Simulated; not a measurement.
# O4C6Li2H2, r2SCAN: a self-consistent calculation at fixed positions

Program: an electronic-structure code (development build), plane waves with its own PAW datasets. The cell is a known structure type with other elements put in, at an estimated volume. It was generated, and needn't be a real material.

## Input

Lengths are in Å, energies in eV and positions fractional. Keys for the starting density, mixing and convergence are left out.

```yaml
crystal:
  lattice:
    - [5.834532, 0.0, 0.0]
    - [0.0, 5.834532, 0.0]
    - [0.0, 0.0, 3.207984]
  atoms:
    - { symbol: O, position: [0.18142, 0.68142, 0.5] }
    - { symbol: O, position: [0.31858, 0.18142, 0.5] }
    - { symbol: O, position: [0.81858, 0.31858, 0.5] }
    - { symbol: O, position: [0.68142, 0.81858, 0.5] }
    - { symbol: C, position: [0.63735, 0.13735, 0.0] }
    - { symbol: C, position: [0.86265, 0.63735, 0.0] }
    - { symbol: C, position: [0.36265, 0.86265, 0.0] }
    - { symbol: C, position: [0.13735, 0.36265, 0.0] }
    - { symbol: C, position: [0.0, 0.5, 0.0] }
    - { symbol: C, position: [0.5, 0.0, 0.0] }
    - { symbol: Li, position: [0.0, 0.0, 0.0] }
    - { symbol: Li, position: [0.5, 0.5, 0.0] }
    - { symbol: H, position: [0.0, 0.0, 0.5] }
    - { symbol: H, position: [0.5, 0.5, 0.5] }
kpoints:
  mp_grid: { grid: [3, 3, 6], shift: [0.0, 0.0, 0.0] }
magnetization:
  spin_polarized: false
scf:
  occupations: { method: fermi_dirac }
  lower_state_search: "off"
hamiltonian:
  pseudopotentials: { kind: paw }
  xc: r2scan
basis:
  ecutwfc: 500
```

## Result

- Free energy: -4184.6115 eV per cell, -298.9008 eV per atom (its zero depends on the PAW datasets)
- Energy extrapolated to zero smearing: -4184.4820 eV per cell
- Valence electrons: 56
- k-points at the start of the run: 12
- Spin: not polarised

Electrons near each atom are the smooth valence density's integral over a sphere (radii in Å: O 0.95, C 1.06, Li 1.40, H 0.66). The spheres may overlap, only waves up to 11 Å⁻¹ are summed, and the values aren't ionic charges.

| Atom | Electrons |
|---|---|
| O 1 | 5.28 |
| O 2 | 5.28 |
| O 3 | 5.28 |
| O 4 | 5.28 |
| C 5 | 4.28 |
| C 6 | 4.28 |
| C 7 | 4.28 |
| C 8 | 4.28 |
| C 9 | 5.52 |
| C 10 | 5.52 |
| Li 11 | 3.22 |
| Li 12 | 3.22 |
| H 13 | 0.53 |
| H 14 | 0.53 |

Long-wave Fourier components of the smooth valence density, as its integral over the cell times exp(-iG·r), in electrons:

| h k l | d, Å | Re | Im |
|---|---|---|---|
| 1 1 0 | 4.126 | -8.45 | 0.00 |
| 1 -1 0 | 4.126 | -8.45 | 0.00 |
| 0 0 1 | 3.208 | -0.91 | 0.00 |
| 0 2 0 | 2.917 | -3.02 | 0.00 |
| 2 0 0 | 2.917 | -3.02 | 0.00 |
| 1 2 0 | 2.609 | -5.05 | 0.00 |
| 1 -2 0 | 2.609 | 5.05 | 0.00 |
| 2 1 0 | 2.609 | 5.05 | 0.00 |
| 2 -1 0 | 2.609 | -5.05 | 0.00 |
| 1 1 1 | 2.533 | -2.14 | 0.00 |
| 1 1 -1 | 2.533 | -2.14 | 0.00 |
| 1 -1 1 | 2.533 | -2.14 | 0.00 |
| 1 -1 -1 | 2.533 | -2.14 | 0.00 |
| 0 2 1 | 2.158 | 12.9 | 0.00 |

This state isn't known to be the ground state.
